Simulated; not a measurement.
# O8Cr2Hg2, revPBE: a self-consistent calculation at fixed positions

Program: an electronic-structure code (development build), plane waves with its own PAW datasets. The cell is a known structure type with other elements put in, at an estimated volume. It was generated, and needn't be a real material.

## Input

Lengths are in Å, energies in eV and positions fractional. Keys for the starting density, mixing and convergence are left out.

```yaml
crystal:
  lattice:
    - [4.96767069, 3.02742907, 0.0]
    - [4.96767069, -3.02742907, 0.0]
    - [0.17021782, 0.0, -4.89876917]
  atoms:
    - { symbol: O, position: [0.1249, 0.1249, 0.218] }
    - { symbol: O, position: [0.8751, 0.8751, 0.782] }
    - { symbol: Cr, position: [0.253, 0.253, 0.495] }
    - { symbol: Cr, position: [0.747, 0.747, 0.505] }
    - { symbol: O, position: [0.3786, 0.918, 0.7067] }
    - { symbol: O, position: [0.082, 0.6214, 0.2933] }
    - { symbol: O, position: [0.6214, 0.082, 0.2933] }
    - { symbol: O, position: [0.918, 0.3786, 0.7067] }
    - { symbol: O, position: [0.4104, 0.4104, 0.755] }
    - { symbol: O, position: [0.5896, 0.5896, 0.245] }
    - { symbol: Hg, position: [0.7737, 0.2263, 0.0] }
    - { symbol: Hg, position: [0.2263, 0.7737, 0.0] }
kpoints:
  mp_grid: { grid: [4, 4, 4], shift: [0.5, 0.5, 0.0] }
magnetization:
  spin_polarized: false
scf:
  occupations: { method: fermi_dirac }
  lower_state_search: "off"
hamiltonian:
  pseudopotentials: { kind: paw }
  xc: revpbe
basis:
  ecutwfc: 420
```

## Result

- Free energy: -38945.1445 eV per cell, -3245.4287 eV per atom (its zero depends on the PAW datasets)
- Energy extrapolated to zero smearing: -38945.0195 eV per cell
- Valence electrons: 116
- k-points at the start of the run: 22
- Spin: not polarised

Electrons near each atom are the smooth valence density's integral over a sphere (radii in Å: O 0.95, Cr 1.40, Hg 1.40). The spheres may overlap, only waves up to 11 Å⁻¹ are summed, and the values aren't ionic charges.

| Atom | Electrons |
|---|---|
| O 1 | 5.59 |
| O 2 | 5.59 |
| Cr 3 | 13.65 |
| Cr 4 | 13.65 |
| O 5 | 5.59 |
| O 6 | 5.59 |
| O 7 | 5.59 |
| O 8 | 5.59 |
| O 9 | 5.49 |
| O 10 | 5.49 |
| Hg 11 | 18.91 |
| Hg 12 | 18.91 |

Long-wave Fourier components of the smooth valence density, as its integral over the cell times exp(-iG·r), in electrons:

| h k l | d, Å | Re | Im |
|---|---|---|---|
| 0 1 0 | 5.170 | 4.57 | 0.00 |
| 1 0 0 | 5.170 | 4.57 | 0.00 |
| 1 1 0 | 4.965 | 8.00 | 0.00 |
| 0 0 1 | 4.899 | 6.20 | 0.00 |
| 0 1 1 | 3.588 | 4.99 | 0.00 |
| 1 0 1 | 3.588 | 4.99 | 0.00 |
| 1 1 1 | 3.549 | 49.0 | 0.00 |
| 0 1 -1 | 3.524 | 5.52 | 0.00 |
| 1 0 -1 | 3.524 | 5.52 | 0.00 |
| 1 1 -1 | 3.428 | 48.9 | 0.00 |
| 1 -1 0 | 3.027 | -4.91 | 0.00 |
| 1 2 0 | 2.904 | -2.55 | 0.00 |
| 2 1 0 | 2.904 | -2.55 | 0.00 |
| 0 2 0 | 2.585 | -29.3 | 0.00 |

This state isn't known to be the ground state.
